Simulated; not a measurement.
# B2O8Ge2Li2, r2SCAN: a self-consistent calculation at fixed positions

Program: an electronic-structure code (development build), plane waves with its own PAW datasets. The cell is a slab in vacuum. It was generated, and needn't be a real material.

## Input

Lengths are in Å, energies in eV and positions fractional. Keys for the starting density, mixing and convergence are left out.

```yaml
crystal:
  lattice:
    - [4.62333, 0.0, 0.0]
    - [2.334599, -7.766094, 0.0]
    - [0.0, 0.0, 21.01636802]
  atoms:
    - { symbol: B, position: [0.496302, 0.818306, 0.49418644] }
    - { symbol: B, position: [0.243973, 0.324303, 0.59555333] }
    - { symbol: O, position: [0.243153, 0.948904, 0.4731251] }
    - { symbol: O, position: [0.948385, 0.481035, 0.57391116] }
    - { symbol: O, position: [0.69701, 0.124832, 0.40444667] }
    - { symbol: O, position: [0.417243, 0.64144, 0.50307686] }
    - { symbol: O, position: [0.724458, 0.776588, 0.43610279] }
    - { symbol: O, position: [0.497275, 0.298008, 0.5403136] }
    - { symbol: O, position: [0.91199, 0.346153, 0.44244495] }
    - { symbol: O, position: [0.648063, 0.875777, 0.54975776] }
    - { symbol: Ge, position: [0.961188, 0.922251, 0.41599808] }
    - { symbol: Ge, position: [0.694318, 0.44659, 0.515607] }
    - { symbol: Li, position: [0.29149, 0.182741, 0.46714989] }
    - { symbol: Li, position: [0.064621, 0.69363, 0.5694071] }
kpoints:
  mp_grid: { grid: [4, 3, 1], shift: [0.5, 0.5, 0.0] }
magnetization:
  spin_polarized: false
scf:
  occupations: { method: fermi_dirac, width: 0.1106 }
  lower_state_search: "off"
hamiltonian:
  pseudopotentials: { kind: paw }
  xc: r2scan
efield:
  axis: 3
  dipole_correction: true
basis:
  ecutwfc: 500
```

## Result

- Free energy: -13872.7490 eV per cell, -990.9106 eV per atom (its zero depends on the PAW datasets)
- Energy extrapolated to zero smearing: -13872.5798 eV per cell
- Valence electrons: 88
- k-points at the start of the run: 6
- Spin: not polarised

Electrons near each atom are the smooth valence density's integral over a sphere (radii in Å: B 1.15, O 0.95, Ge 1.40, Li 1.40). The spheres may overlap, only waves up to 11 Å⁻¹ are summed, and the values aren't ionic charges.

| Atom | Electrons |
|---|---|
| B 1 | 4.53 |
| B 2 | 2.59 |
| O 3 | 5.87 |
| O 4 | 5.76 |
| O 5 | 5.53 |
| O 6 | 5.84 |
| O 7 | 5.69 |
| O 8 | 5.74 |
| O 9 | 5.49 |
| O 10 | 5.63 |
| Ge 11 | 13.68 |
| Ge 12 | 14.49 |
| Li 13 | 3.14 |
| Li 14 | 2.93 |

Long-wave Fourier components of the smooth valence density, as the integral over the cell of the density times exp(-iG·r), in electrons:

| h k l | d, Å | Re | Im |
|---|---|---|---|
| 0 0 1 | 21.016 | -81.3 | -6.18 |
| 0 0 2 | 10.508 | 63.3 | 10.1 |
| 0 1 0 | 7.766 | -0.41 | 2.77 |
| 0 1 1 | 7.285 | 3.83 | -15.0 |
| 0 1 -1 | 7.285 | -0.24 | 9.26 |
| 0 0 3 | 7.005 | -39.4 | -10.2 |
| 0 1 2 | 6.245 | -8.95 | 23.6 |
| 0 1 -2 | 6.245 | -1.87 | -17.8 |
| 0 0 4 | 5.254 | 15.9 | 6.51 |
| 0 1 3 | 5.202 | 14.0 | -26.2 |
| 0 1 -3 | 5.202 | 5.63 | 21.2 |
| 1 1 0 | 4.435 | 5.64 | -4.07 |
| 1 0 0 | 4.428 | 0.67 | 19.8 |
| 0 1 4 | 4.352 | -17.5 | 22.3 |

This state isn't known to be the ground state.
